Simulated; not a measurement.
# V2Mg2, r2SCAN: a self-consistent calculation at fixed positions

Program: an electronic-structure code (development build), plane waves with its own PAW datasets. The cell is a known structure type with other elements put in, at an estimated volume. It was generated, and needn't be a real material.

## Input

Lengths are in Å, energies in eV and positions fractional. Keys for the starting density, mixing and convergence are left out.

```yaml
crystal:
  lattice:
    - [4.494248, 0.0, 0.0]
    - [0.0, 5.435352, 0.0]
    - [0.027215, 0.0, 4.724646]
  atoms:
    - { symbol: V, position: [0.0, 0.182, 0.25] }
    - { symbol: V, position: [0.0, 0.818, 0.75] }
    - { symbol: Mg, position: [0.5, 0.68, 0.25] }
    - { symbol: Mg, position: [0.5, 0.32, 0.75] }
kpoints:
  mp_grid: { grid: [4, 4, 4], shift: [0.5, 0.0, 0.5] }
magnetization:
  spin_polarized: false
scf:
  occupations: { method: gaussian, width: 0.192 }
  lower_state_search: "off"
hamiltonian:
  pseudopotentials: { kind: paw }
  xc: r2scan
basis:
  ecutwfc: 500
```

## Result

- Free energy: -9680.3935 eV per cell, -2420.0984 eV per atom (its zero depends on the PAW datasets)
- Energy extrapolated to zero smearing: -9680.3143 eV per cell
- Valence electrons: 46
- k-points at the start of the run: 24
- Spin: not polarised

Electrons near each atom are the smooth valence density's integral over a sphere (radii in Å: V 1.40, Mg 1.40). The spheres may overlap, only waves up to 11 Å⁻¹ are summed, and the values aren't ionic charges.

| Atom | Electrons |
|---|---|
| V 1 | 11.47 |
| V 2 | 11.47 |
| Mg 3 | 8.71 |
| Mg 4 | 8.71 |

Long-wave Fourier components of the smooth valence density, as its integral over the cell times exp(-iG·r), in electrons:

| h k l | d, Å | Re | Im |
|---|---|---|---|
| 0 1 0 | 5.435 | 1.88 | 0.00 |
| 1 0 0 | 4.494 | 4.26 | 0.00 |
| 0 1 1 | 3.566 | -2.90 | 0.00 |
| 0 1 -1 | 3.566 | 2.90 | 0.00 |
| 1 1 0 | 3.464 | 14.0 | 0.00 |
| 1 -1 0 | 3.464 | 14.0 | 0.00 |
| 1 1 1 | 2.799 | -26.4 | 0.00 |
| 1 -1 1 | 2.799 | 26.4 | 0.00 |
| 1 1 -1 | 2.788 | 26.3 | 0.00 |
| 1 -1 -1 | 2.788 | -26.3 | 0.00 |
| 0 2 0 | 2.718 | -18.4 | 0.00 |
| 0 0 2 | 2.362 | -26.0 | 0.00 |
| 0 2 1 | 2.356 | -19.9 | 0.00 |
| 0 2 -1 | 2.356 | 19.9 | 0.00 |

This state isn't known to be the ground state.
